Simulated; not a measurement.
# CoFe, PBE: a self-consistent calculation at fixed positions

Program: an electronic-structure code (development build), plane waves with its own PAW datasets. The cell is a known structure type with other elements put in, at an estimated volume, with no exact symmetry. It was generated, and needn't be a real material.

## Input

Lengths are in Å, energies in eV and positions fractional. Keys for the starting density, mixing and convergence are left out.

```yaml
crystal:
  lattice:
    - [2.79154618, -0.00414285, -0.02644188]
    - [-0.08678786, 2.88017599, -0.01668117]
    - [0.03289014, 0.02332324, 2.77695249]
  atoms:
    - { symbol: Co, position: [0.003412872, 0.010611512, 0.969661479], spin: 2.74, spin_axis: [-0.1584, 0.98429, 0.07794] }
    - { symbol: Fe, position: [0.480355754, 0.494447467, 0.48918149], spin: 3.65, spin_axis: [-0.64021, -0.64415, 0.41857] }
kpoints:
  mp_grid: { grid: [6, 6, 6], shift: [0.5, 0.5, 0.0] }
magnetization:
  noncollinear: true
  spin_orbit: false
scf:
  occupations: { method: fermi_dirac }
hamiltonian:
  pseudopotentials: { kind: paw }
  xc: pbe
basis:
  ecutwfc: 420
```

## Result

The moments were held by a constraint that the input above leaves out: spin_locking {"lock_directions": true}.

- Free energy: -9606.0670 eV per cell, -4803.0335 eV per atom (its zero depends on the PAW datasets)
- Energy extrapolated to zero smearing: -9605.9902 eV per cell
- Valence electrons: 33
- k-points at the start of the run: 108
- Spin: spinor wavefunctions
- Total spin moment of the cell: about (-1.6, -1.6, 1.1) μB

Electrons near each atom are the smooth valence density's integral over a sphere (radii in Å: Co 1.39, Fe 1.40). The spheres may overlap, only waves up to 11 Å⁻¹ are summed, and the values aren't ionic charges. The spin moments are the program's own, under a smooth weight round each atom that overlaps its neighbours', so an atom can show some of a neighbour's spin and they needn't add up to the total.

| Atom | Electrons | Spin moment (x, y, z), μB |
|---|---|---|
| Co 1 | 17.00 | -0.05, -0.05, 0.03 |
| Fe 2 | 15.94 | -1.53, -1.54, 1.00 |

Long-wave Fourier components of the smooth valence density, as its integral over the cell times exp(-iG·r), in electrons:

| h k l | d, Å | Re | Im |
|---|---|---|---|
| 0 1 0 | 2.880 | 1.18 | -1.22 |
| 1 0 0 | 2.790 | 1.29 | -1.62 |
| 0 0 1 | 2.777 | 1.01 | 1.56 |
| 1 -1 0 | 2.036 | 18.1 | 1.19 |
| 0 1 1 | 2.002 | 17.8 | 2.04 |
| 0 1 -1 | 1.997 | 17.5 | -2.70 |
| 1 1 0 | 1.973 | 17.5 | 0.47 |
| 1 0 1 | 1.971 | 17.3 | 3.15 |
| 1 0 -1 | 1.966 | 17.4 | -1.52 |
| 1 -1 1 | 1.642 | 1.00 | 0.79 |
| 1 -1 -1 | 1.642 | 1.05 | -1.27 |
| 1 1 1 | 1.611 | 1.25 | -0.69 |
| 1 1 -1 | 1.606 | 0.85 | -2.69 |
| 0 2 0 | 1.440 | 12.2 | -0.51 |
